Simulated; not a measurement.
# KBrO3, r2SCAN: a self-consistent calculation at fixed positions

Program: an electronic-structure code (development build), plane waves with its own PAW datasets. The cell is a known structure type with other elements put in, at an estimated volume, with no exact symmetry. It was generated, and needn't be a real material.

## Input

Lengths are in Å, energies in eV and positions fractional. Keys for the starting density, mixing and convergence are left out.

```yaml
crystal:
  lattice:
    - [4.45979909, 0.07021524, -0.05504604]
    - [0.38114591, 4.40274727, -0.11622928]
    - [0.2608741, 0.17952119, 4.37294927]
  atoms:
    - { symbol: K, position: [0.966139, 0.001042, 0.968202] }
    - { symbol: Br, position: [0.50721, 0.507728, 0.513831] }
    - { symbol: O, position: [0.575385, 0.589858, 0.134511] }
    - { symbol: O, position: [0.128442, 0.604516, 0.604175] }
    - { symbol: O, position: [0.564523, 0.138988, 0.578274] }
kpoints:
  mp_grid: { grid: [4, 4, 4], shift: [0.5, 0.0, 0.0] }
magnetization:
  spin_polarized: false
scf:
  occupations: { method: fermi_dirac }
  lower_state_search: "off"
hamiltonian:
  pseudopotentials: { kind: paw }
  xc: r2scan
basis:
  ecutwfc: 500
```

## Result

- Free energy: -6036.1757 eV per cell, -1207.2351 eV per atom (its zero depends on the PAW datasets)
- Energy extrapolated to zero smearing: -6036.1757 eV per cell
- Valence electrons: 34
- k-points at the start of the run: 32
- Spin: not polarised

Electrons near each atom are the smooth valence density's integral over a sphere (radii in Å: K 1.40, Br 1.40, O 0.95). The spheres may overlap, only waves up to 11 Å⁻¹ are summed, and the values aren't ionic charges.

| Atom | Electrons |
|---|---|
| K 1 | 7.87 |
| Br 2 | 7.87 |
| O 3 | 5.68 |
| O 4 | 5.68 |
| O 5 | 5.77 |

Long-wave Fourier components of the smooth valence density, as the integral over the cell of the density times exp(-iG·r), in electrons:

| h k l | d, Å | Re | Im |
|---|---|---|---|
| 1 0 0 | 4.433 | -3.63 | 2.30 |
| 0 1 0 | 4.397 | -2.85 | 2.24 |
| 0 0 1 | 4.379 | -3.02 | 3.46 |
| 1 1 0 | 3.293 | 8.78 | 5.95 |
| 1 0 1 | 3.189 | 8.85 | 7.19 |
| 0 1 1 | 3.126 | 7.30 | 5.13 |
| 0 1 -1 | 3.080 | 3.53 | -0.54 |
| 1 0 -1 | 3.046 | 3.40 | -0.40 |
| 1 -1 0 | 2.974 | 3.31 | 0.15 |
| 1 1 1 | 2.691 | -1.90 | -9.16 |
| 1 1 -1 | 2.576 | 12.0 | -6.41 |
| 1 -1 1 | 2.485 | 11.5 | -3.62 |
| 1 -1 -1 | 2.437 | 10.2 | 7.89 |
| 2 0 0 | 2.216 | 8.46 | -7.48 |

This state isn't known to be the ground state.
